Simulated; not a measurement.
# Sr3Li4N6Sn2, PBE: a self-consistent calculation at fixed positions

Program: an electronic-structure code (development build), plane waves with its own PAW datasets. The cell is a known structure type with other elements put in, then strained and with its atoms displaced. It was generated, and needn't be a real material.

## Input

Lengths are in Å, energies in eV and positions fractional. Keys for the starting density, mixing and convergence are left out.

```yaml
crystal:
  lattice:
    - [3.095172, 5.074901, -0.030472]
    - [2.999351, -5.01619, -0.080348]
    - [0.253789, -0.030066, -6.340654]
  atoms:
    - { symbol: Sr, position: [0.000468, 0.010713, 0.012982] }
    - { symbol: Li, position: [0.565284, 0.207313, 0.876544] }
    - { symbol: Li, position: [0.836789, 0.434726, 0.101412] }
    - { symbol: Li, position: [0.438749, 0.817445, 0.082038] }
    - { symbol: Li, position: [0.173173, 0.523244, 0.882335] }
    - { symbol: Sr, position: [0.183878, 0.812836, 0.511506] }
    - { symbol: Sr, position: [0.793274, 0.216828, 0.493454] }
    - { symbol: "N", position: [0.525341, 0.867068, 0.820608] }
    - { symbol: "N", position: [0.159246, 0.479532, 0.196927] }
    - { symbol: "N", position: [0.449639, 0.173829, 0.176456] }
    - { symbol: "N", position: [0.834371, 0.539705, 0.818206] }
    - { symbol: "N", position: [0.28453, 0.295478, 0.63075] }
    - { symbol: "N", position: [0.730601, 0.722227, 0.385032] }
    - { symbol: Sn, position: [0.648704, 0.66831, 0.643876] }
    - { symbol: Sn, position: [0.421655, 0.412826, 0.334664] }
kpoints:
  mp_grid: { grid: [4, 4, 3], shift: [0.5, 0.0, 0.0] }
magnetization:
  spin_polarized: false
scf:
  occupations: { method: fermi_dirac }
  lower_state_search: "off"
hamiltonian:
  pseudopotentials: { kind: paw }
  xc: pbe
basis:
  ecutwfc: 420
```

## Result

- Free energy: -25803.0970 eV per cell, -1720.2065 eV per atom (its zero depends on the PAW datasets)
- Energy extrapolated to zero smearing: -25803.0970 eV per cell
- Valence electrons: 100
- k-points at the start of the run: 24
- Spin: not polarised

Electrons near each atom are the smooth valence density's integral over a sphere (radii in Å: Sr 1.40, Li 1.40, N 1.02, Sn 1.40). The spheres may overlap, only waves up to 11 Å⁻¹ are summed, and the values aren't ionic charges.

| Atom | Electrons |
|---|---|
| Sr 1 | 8.10 |
| Li 2 | 3.95 |
| Li 3 | 3.81 |
| Li 4 | 4.06 |
| Li 5 | 3.43 |
| Sr 6 | 8.19 |
| Sr 7 | 8.20 |
| N 8 | 4.92 |
| N 9 | 4.92 |
| N 10 | 5.01 |
| N 11 | 4.95 |
| N 12 | 4.84 |
| N 13 | 5.35 |
| Sn 14 | 13.82 |
| Sn 15 | 13.64 |

Long-wave Fourier components of the smooth valence density, as its integral over the cell times exp(-iG·r), in electrons:

| h k l | d, Å | Re | Im |
|---|---|---|---|
| 0 0 1 | 6.335 | -12.4 | -0.32 |
| 1 0 0 | 5.256 | -12.1 | 3.42 |
| 0 1 0 | 5.166 | -12.4 | 2.22 |
| 1 -1 0 | 5.045 | 13.7 | -1.26 |
| 1 0 1 | 4.137 | -3.60 | -1.85 |
| 0 1 1 | 4.115 | -4.19 | 0.03 |
| 1 -1 -1 | 3.966 | -7.54 | 2.98 |
| 1 0 -1 | 3.958 | 18.4 | -4.46 |
| 1 -1 1 | 3.926 | -9.38 | -0.79 |
| 0 1 -1 | 3.900 | 20.0 | -6.79 |
| 0 0 2 | 3.167 | 0.55 | -1.10 |
| 1 1 0 | 3.042 | -2.71 | 0.18 |
| 2 -1 0 | 2.968 | -6.85 | 1.71 |
| 1 -2 0 | 2.919 | -4.37 | -3.54 |

This state isn't known to be the ground state.
